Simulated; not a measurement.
# Y2C2I2, PBE with spin-orbit coupling: a self-consistent calculation at fixed positions

Program: an electronic-structure code (development build), plane waves with its own PAW datasets. The cell matches entry 8103927 of the Crystallography Open Database, at 1.022 times its volume per atom.

## Input

Lengths are in Å, energies in eV and positions fractional. Keys for the starting density, mixing and convergence are left out.

```yaml
crystal:
  lattice:
    - [0.0, 3.894057, 0.0]
    - [3.613032, -1.947028, 0.0]
    - [0.545218, 0.0, -10.47338]
  atoms:
    - { symbol: "Y", position: [0.147, 0.294, 0.864] }
    - { symbol: "Y", position: [0.853, 0.706, 0.136] }
    - { symbol: C, position: [0.42366, 0.84732, 0.9694] }
    - { symbol: C, position: [0.57634, 0.15268, 0.0306] }
    - { symbol: I, position: [0.1707, 0.3414, 0.3324] }
    - { symbol: I, position: [0.8293, 0.6586, 0.6676] }
kpoints:
  mp_grid: { grid: [5, 5, 2], shift: [0.0, 0.0, 0.5] }
magnetization:
  noncollinear: true
  spin_orbit: true
scf:
  occupations: { method: fermi_dirac }
hamiltonian:
  pseudopotentials: { kind: paw_fr }
  xc: pbe
basis:
  ecutwfc: 420
```

## Result

- Free energy: -23237.8501 eV per cell, -3872.9750 eV per atom (its zero depends on the PAW datasets)
- Energy extrapolated to zero smearing: -23237.8335 eV per cell
- Valence electrons: 64
- k-points at the start of the run: 15
- Spin: spinor wavefunctions, with every site's spin moment under 0.01 μB

Electrons near each atom are the smooth valence density's integral over a sphere (radii in Å: Y 1.40, C 1.06, I 1.40). The spheres may overlap, only waves up to 11 Å⁻¹ are summed, and the values aren't ionic charges.

| Atom | Electrons |
|---|---|
| Y 1 | 8.92 |
| Y 2 | 8.92 |
| C 3 | 4.25 |
| C 4 | 4.25 |
| I 5 | 15.16 |
| I 6 | 15.16 |

Long-wave Fourier components of the smooth valence density, as its integral over the cell times exp(-iG·r), in electrons:

| h k l | d, Å | Re | Im |
|---|---|---|---|
| 0 0 1 | 10.473 | 4.87 | 0.00 |
| 0 0 2 | 5.237 | -10.2 | 0.00 |
| 0 1 0 | 3.608 | -13.1 | 0.00 |
| 0 0 3 | 3.491 | 17.2 | 0.00 |
| 0 1 1 | 3.467 | -1.93 | 0.00 |
| 1 0 0 | 3.427 | 13.2 | 0.00 |
| 1 -1 0 | 3.427 | 13.2 | 0.00 |
| 0 1 -1 | 3.358 | 15.2 | 0.00 |
| 1 -1 -1 | 3.281 | -14.3 | 0.00 |
| 1 0 1 | 3.281 | -14.3 | 0.00 |
| 1 0 -1 | 3.233 | 4.08 | 0.00 |
| 1 -1 1 | 3.233 | 4.08 | 0.00 |
| 0 1 2 | 3.046 | 31.8 | 0.00 |
| 0 1 -2 | 2.901 | -14.1 | 0.00 |

This state isn't known to be the ground state.
